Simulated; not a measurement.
# NbF6MgAs, r2SCAN with spin-orbit coupling: a self-consistent calculation at fixed positions

Program: an electronic-structure code (development build), plane waves with its own PAW datasets. The cell is a crystal's, with a point defect. It was generated, and needn't be a real material.

## Input

Lengths are in Å, energies in eV and positions fractional. Keys for the starting density, mixing and convergence are left out.

```yaml
crystal:
  lattice:
    - [5.408452, -0.093771, -0.052549]
    - [-2.785435, 4.905085, -0.010531]
    - [0.008919, -3.275368, 4.783976]
  atoms:
    - { symbol: Nb, position: [0.997602, 0.987243, 0.009908] }
    - { symbol: F, position: [0.268594, 0.910811, 0.761018] }
    - { symbol: F, position: [0.866668, 0.071179, 0.77225] }
    - { symbol: F, position: [0.660973, 0.49172, 0.734058] }
    - { symbol: F, position: [0.786171, 0.112126, 0.254584] }
    - { symbol: F, position: [0.119936, 0.877001, 0.2193] }
    - { symbol: F, position: [0.348103, 0.45416, 0.271372] }
    - { symbol: Mg, position: [0.503077, 0.009107, 0.503672] }
    - { symbol: As, position: [0.747719, 0.531562, 0.215773] }
kpoints:
  mp_grid: { grid: [4, 5, 4], shift: [0.0, 0.5, 0.5] }
magnetization:
  noncollinear: true
  spin_orbit: true
scf:
  occupations: { method: fermi_dirac }
hamiltonian:
  pseudopotentials: { kind: paw_fr }
  xc: r2scan
basis:
  ecutwfc: 500
```

## Result

- Free energy: -16207.1351 eV per cell, -1800.7928 eV per atom (its zero depends on the PAW datasets)
- Energy extrapolated to zero smearing: -16207.0519 eV per cell
- Valence electrons: 80
- k-points at the start of the run: 40
- Spin: spinor wavefunctions, with every site's spin moment under 0.01 μB

Electrons near each atom are the smooth valence density's integral over a sphere (radii in Å: Nb 1.40, F 0.96, Mg 1.40, As 1.40). The spheres may overlap, only waves up to 11 Å⁻¹ are summed, and the values aren't ionic charges.

| Atom | Electrons |
|---|---|
| Nb 1 | 12.15 |
| F 2 | 6.76 |
| F 3 | 6.78 |
| F 4 | 6.79 |
| F 5 | 6.80 |
| F 6 | 6.89 |
| F 7 | 6.81 |
| Mg 8 | 9.01 |
| As 9 | 14.10 |

Long-wave Fourier components of the smooth valence density, as its integral over the cell times exp(-iG·r), in electrons:

| h k l | d, Å | Re | Im |
|---|---|---|---|
| 0 0 1 | 4.758 | 4.74 | -12.2 |
| 0 1 -1 | 4.619 | 1.34 | -10.2 |
| 1 -1 0 | 4.557 | 6.97 | -14.2 |
| 1 0 0 | 4.395 | 3.31 | 13.2 |
| 0 1 0 | 3.986 | 12.5 | 1.40 |
| 1 -1 1 | 3.962 | 12.3 | -7.98 |
| 1 0 -1 | 3.944 | 13.2 | 4.64 |
| 0 1 -2 | 2.897 | 12.1 | -3.78 |
| 1 -1 -1 | 2.876 | 15.6 | 0.99 |
| 1 -2 1 | 2.820 | 8.54 | 9.38 |
| 1 0 1 | 2.800 | 18.4 | -0.84 |
| 1 1 -1 | 2.736 | 7.70 | -2.75 |
| 2 -1 0 | 2.703 | 9.98 | 4.35 |
| 1 0 -2 | 2.461 | -6.41 | -7.18 |

A later search on this cell and these settings reached a state 50 meV per atom lower, so the state above isn't the ground state.
